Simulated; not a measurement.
# Li15Cl16, r2SCAN: a self-consistent calculation at fixed positions

Program: an electronic-structure code (development build), plane waves with its own PAW datasets. The cell is a crystal's, with a point defect. It was generated, and needn't be a real material.

## Input

Lengths are in Å, energies in eV and positions fractional. Keys for the starting density, mixing and convergence are left out.

```yaml
crystal:
  lattice:
    - [-5.1565238, 5.1565238, 5.1565238]
    - [5.1565238, -5.1565238, 5.1565238]
    - [5.1565238, 5.1565238, -5.1565238]
  atoms:
    - { symbol: Li, position: [0.0, 0.25, 0.75] }
    - { symbol: Li, position: [0.0, 0.5, 0.5] }
    - { symbol: Li, position: [0.0, 0.75, 0.25] }
    - { symbol: Li, position: [0.25, 0.0, 0.75] }
    - { symbol: Li, position: [0.25, 0.25, 0.5] }
    - { symbol: Li, position: [0.25, 0.5, 0.25] }
    - { symbol: Li, position: [0.25, 0.75, 0.0] }
    - { symbol: Li, position: [0.5, 0.0, 0.5] }
    - { symbol: Li, position: [0.5, 0.25, 0.25] }
    - { symbol: Li, position: [0.5, 0.5, 0.0] }
    - { symbol: Li, position: [0.5, 0.75, 0.75] }
    - { symbol: Li, position: [0.75, 0.0, 0.25] }
    - { symbol: Li, position: [0.75, 0.25, 0.0] }
    - { symbol: Li, position: [0.75, 0.5, 0.75] }
    - { symbol: Li, position: [0.75, 0.75, 0.5] }
    - { symbol: Cl, position: [0.5, 0.5, 0.5] }
    - { symbol: Cl, position: [0.5, 0.75, 0.25] }
    - { symbol: Cl, position: [0.5, 0.0, 0.0] }
    - { symbol: Cl, position: [0.5, 0.25, 0.75] }
    - { symbol: Cl, position: [0.75, 0.5, 0.25] }
    - { symbol: Cl, position: [0.75, 0.75, 0.0], spin: 0.1667 }
    - { symbol: Cl, position: [0.75, 0.0, 0.75], spin: 0.1667 }
    - { symbol: Cl, position: [0.75, 0.25, 0.5] }
    - { symbol: Cl, position: [0.0, 0.5, 0.0] }
    - { symbol: Cl, position: [0.0, 0.75, 0.75], spin: 0.1667 }
    - { symbol: Cl, position: [0.0, 0.0, 0.5] }
    - { symbol: Cl, position: [0.0, 0.25, 0.25], spin: 0.1667 }
    - { symbol: Cl, position: [0.25, 0.5, 0.75] }
    - { symbol: Cl, position: [0.25, 0.75, 0.5] }
    - { symbol: Cl, position: [0.25, 0.0, 0.25], spin: 0.1667 }
    - { symbol: Cl, position: [0.25, 0.25, 0.0], spin: 0.1667 }
kpoints:
  mp_grid: { grid: [3, 3, 3], shift: [0.5, 0.5, 0.5] }
magnetization:
  spin_polarized: true
scf:
  occupations: { method: gaussian, width: 0.0237 }
hamiltonian:
  pseudopotentials: { kind: paw }
  xc: r2scan
basis:
  ecutwfc: 500
```

## Result

- Free energy: -20474.1050 eV per cell, -660.4550 eV per atom (its zero depends on the PAW datasets)
- Energy extrapolated to zero smearing: -20474.1016 eV per cell
- Valence electrons: 157
- k-points at the start of the run: 4
- Spin: collinear
- Total spin moment of the cell: about 1.0 μB

Electrons near each atom are the smooth valence density's integral over a sphere (radii in Å: Li 1.40, Cl 1.28). The spheres may overlap, only waves up to 11 Å⁻¹ are summed, and the values aren't ionic charges. The spin moments are the program's own, from other spheres that don't overlap.

| Atom | Electrons | Spin moment, μB |
|---|---|---|
| Li 1 | 2.60 | 0.00 |
| Li 2 | 2.61 | 0.00 |
| Li 3 | 2.60 | 0.00 |
| Li 4 | 2.60 | 0.00 |
| Li 5 | 2.60 | 0.00 |
| Li 6 | 2.60 | 0.00 |
| Li 7 | 2.60 | 0.00 |
| Li 8 | 2.61 | 0.00 |
| Li 9 | 2.60 | 0.00 |
| Li 10 | 2.61 | 0.00 |
| Li 11 | 2.60 | 0.00 |
| Li 12 | 2.60 | 0.00 |
| Li 13 | 2.60 | 0.00 |
| Li 14 | 2.60 | 0.00 |
| Li 15 | 2.60 | 0.00 |
| Cl 16 | 6.27 | 0.02 |
| Cl 17 | 6.27 | 0.02 |
| Cl 18 | 6.27 | 0.02 |
| Cl 19 | 6.27 | 0.02 |
| Cl 20 | 6.27 | 0.02 |
| Cl 21 | 6.22 | 0.11 |
| Cl 22 | 6.22 | 0.11 |
| Cl 23 | 6.27 | 0.02 |
| Cl 24 | 6.27 | 0.02 |
| Cl 25 | 6.22 | 0.11 |
| Cl 26 | 6.27 | 0.02 |
| Cl 27 | 6.22 | 0.11 |
| Cl 28 | 6.27 | 0.02 |
| Cl 29 | 6.27 | 0.02 |
| Cl 30 | 6.22 | 0.11 |
| Cl 31 | 6.22 | 0.11 |

Long-wave Fourier components of the smooth valence density, as its integral over the cell times exp(-iG·r), in electrons:

| h k l | d, Å | Re | Im |
|---|---|---|---|
| 0 0 1 | 7.292 | -2.54 | 0.00 |
| 0 1 0 | 7.292 | -2.54 | 0.00 |
| 0 1 -1 | 7.292 | -2.54 | 0.00 |
| 1 0 0 | 7.292 | -2.54 | 0.00 |
| 1 0 -1 | 7.292 | -2.54 | 0.00 |
| 1 -1 0 | 7.292 | -2.54 | 0.00 |
| 1 1 -1 | 5.157 | -2.26 | 0.00 |
| 1 -1 1 | 5.157 | -2.26 | 0.00 |
| 1 -1 -1 | 5.157 | -2.26 | 0.00 |
| 0 1 1 | 4.210 | -2.11 | 0.00 |
| 0 1 -2 | 4.210 | -2.11 | 0.00 |
| 0 2 -1 | 4.210 | -2.11 | 0.00 |
| 1 0 1 | 4.210 | -2.11 | 0.00 |
| 1 0 -2 | 4.210 | -2.11 | 0.00 |

This state isn't known to be the ground state.
